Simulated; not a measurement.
# InSiTe3, a composed functional: a self-consistent calculation at fixed positions

Program: an electronic-structure code (development build), plane waves with its own PAW datasets. The cell is a known structure type with other elements put in, at an estimated volume, with no exact symmetry. It was generated, and needn't be a real material.

## Input

Lengths are in Å, energies in eV and positions fractional. Keys for the starting density, mixing and convergence are left out.

```yaml
crystal:
  lattice:
    - [3.52583009, 6.10547612, 0.00198042]
    - [-3.46477266, 6.07022388, 0.02556323]
    - [-0.02377996, 0.01603552, 7.09640728]
  atoms:
    - { symbol: In, position: [0.292711, 0.342682, 0.536046] }
    - { symbol: Si, position: [0.979082, 0.994856, 0.358449] }
    - { symbol: Te, position: [0.018048, 0.636421, 0.229504] }
    - { symbol: Te, position: [0.381746, 0.941518, 0.235502] }
    - { symbol: Te, position: [0.647376, 0.355803, 0.212259] }
kpoints:
  mp_grid: { grid: [3, 3, 3], shift: [0.0, 0.5, 0.5] }
magnetization:
  spin_polarized: false
scf:
  occupations: { method: fermi_dirac }
  lower_state_search: "off"
hamiltonian:
  pseudopotentials: { kind: paw }
  xc: { exchange: r2scan, correlation: pbesol }
basis:
  ecutwfc: 500
```

## Result

- Free energy: -27272.4498 eV per cell, -5454.4900 eV per atom (its zero depends on the PAW datasets)
- Energy extrapolated to zero smearing: -27272.3607 eV per cell
- Valence electrons: 65
- k-points at the start of the run: 14
- Spin: not polarised

Electrons near each atom are the smooth valence density's integral over a sphere (radii in Å: In 1.40, Si 1.40, Te 1.40). The spheres may overlap, only waves up to 11 Å⁻¹ are summed, and the values aren't ionic charges.

| Atom | Electrons |
|---|---|
| In 1 | 11.25 |
| Si 2 | 2.95 |
| Te 3 | 14.04 |
| Te 4 | 13.92 |
| Te 5 | 13.95 |

Long-wave Fourier components of the smooth valence density, as the integral over the cell of the density times exp(-iG·r), in electrons:

| h k l | d, Å | Re | Im |
|---|---|---|---|
| 0 0 1 | 7.096 | -6.58 | -42.2 |
| 1 0 0 | 6.089 | -4.93 | -10.1 |
| 1 1 0 | 6.088 | -4.64 | 7.46 |
| 0 1 0 | 6.036 | -7.85 | -4.59 |
| 1 1 1 | 4.631 | 4.04 | -10.1 |
| 1 0 -1 | 4.629 | -1.98 | 8.74 |
| 0 1 1 | 4.616 | 8.43 | 8.33 |
| 1 0 1 | 4.613 | 2.59 | 12.3 |
| 1 1 -1 | 4.610 | 9.13 | -4.42 |
| 0 1 -1 | 4.579 | -3.97 | 6.23 |
| 0 0 2 | 3.548 | -22.9 | -11.6 |
| 2 1 0 | 3.525 | -5.02 | 32.4 |
| 1 -1 0 | 3.495 | -10.8 | -18.6 |
| 1 2 0 | 3.494 | -0.50 | -27.6 |

This state isn't known to be the ground state.
